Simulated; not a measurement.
# F6CrHg, a composed functional: a self-consistent calculation at fixed positions

Program: an electronic-structure code (development build), plane waves with its own PAW datasets. The cell is disordered. It was generated, and needn't be a real material.

## Input

Lengths are in Å, energies in eV and positions fractional. Keys for the starting density, mixing and convergence are left out.

```yaml
crystal:
  lattice:
    - [5.810161, 0.28889, -0.068937]
    - [0.607287, 4.662831, 0.553132]
    - [0.057621, 0.836755, 4.495103]
  atoms:
    - { symbol: F, position: [0.211433, 0.064686, 0.404572] }
    - { symbol: F, position: [0.673361, 0.840399, 0.811038] }
    - { symbol: F, position: [0.934836, 0.790896, 0.483467] }
    - { symbol: F, position: [0.369805, 0.146211, 0.768949] }
    - { symbol: F, position: [0.536579, 0.800166, 0.421319] }
    - { symbol: F, position: [0.60777, 0.307001, 0.458496] }
    - { symbol: Cr, position: [0.865514, 0.254779, 0.961912] }
    - { symbol: Hg, position: [0.253743, 0.631523, 0.086707] }
kpoints:
  mp_grid: { grid: [3, 4, 4], shift: [0.0, 0.0, 0.0] }
magnetization:
  spin_polarized: false
scf:
  occupations: { method: cold, width: 0.1808 }
  lower_state_search: "off"
hamiltonian:
  pseudopotentials: { kind: paw }
  xc:
    exchange: { pbe: { weight: 1.0, kappa: 0.713, mu: 0.2039 } }
    correlation: pbesol
basis:
  ecutwfc: 420
```

## Result

- Free energy: -22006.6424 eV per cell, -2750.8303 eV per atom (its zero depends on the PAW datasets)
- Energy extrapolated to zero smearing: -22006.6226 eV per cell
- Valence electrons: 76
- k-points at the start of the run: 26
- Spin: not polarised

Electrons near each atom are the smooth valence density's integral over a sphere (radii in Å: F 0.96, Cr 1.40, Hg 1.40). The spheres may overlap, only waves up to 11 Å⁻¹ are summed, and the values aren't ionic charges.

| Atom | Electrons |
|---|---|
| F 1 | 6.47 |
| F 2 | 6.47 |
| F 3 | 6.49 |
| F 4 | 6.48 |
| F 5 | 6.44 |
| F 6 | 6.49 |
| Cr 7 | 12.20 |
| Hg 8 | 18.16 |

Long-wave Fourier components of the smooth valence density, as its integral over the cell times exp(-iG·r), in electrons:

| h k l | d, Å | Re | Im |
|---|---|---|---|
| 1 0 0 | 5.722 | -3.89 | -5.35 |
| 0 1 0 | 4.447 | 3.28 | 4.56 |
| 0 0 1 | 4.362 | 4.16 | -2.35 |
| 1 1 0 | 3.866 | 6.75 | 1.68 |
| 0 1 1 | 3.721 | -4.11 | 4.95 |
| 1 0 -1 | 3.546 | 18.5 | -3.46 |
| 1 0 1 | 3.397 | -3.20 | -7.61 |
| 1 1 1 | 3.294 | 12.9 | -11.7 |
| 1 -1 0 | 3.239 | -8.41 | 5.96 |
| 1 -1 -1 | 2.970 | -19.6 | 17.3 |
| 2 0 0 | 2.861 | -11.6 | 4.20 |
| 0 1 -1 | 2.732 | -17.1 | -9.42 |
| 2 1 0 | 2.632 | 12.1 | -0.88 |
| 1 1 -1 | 2.610 | 9.37 | 12.8 |

This state isn't known to be the ground state.
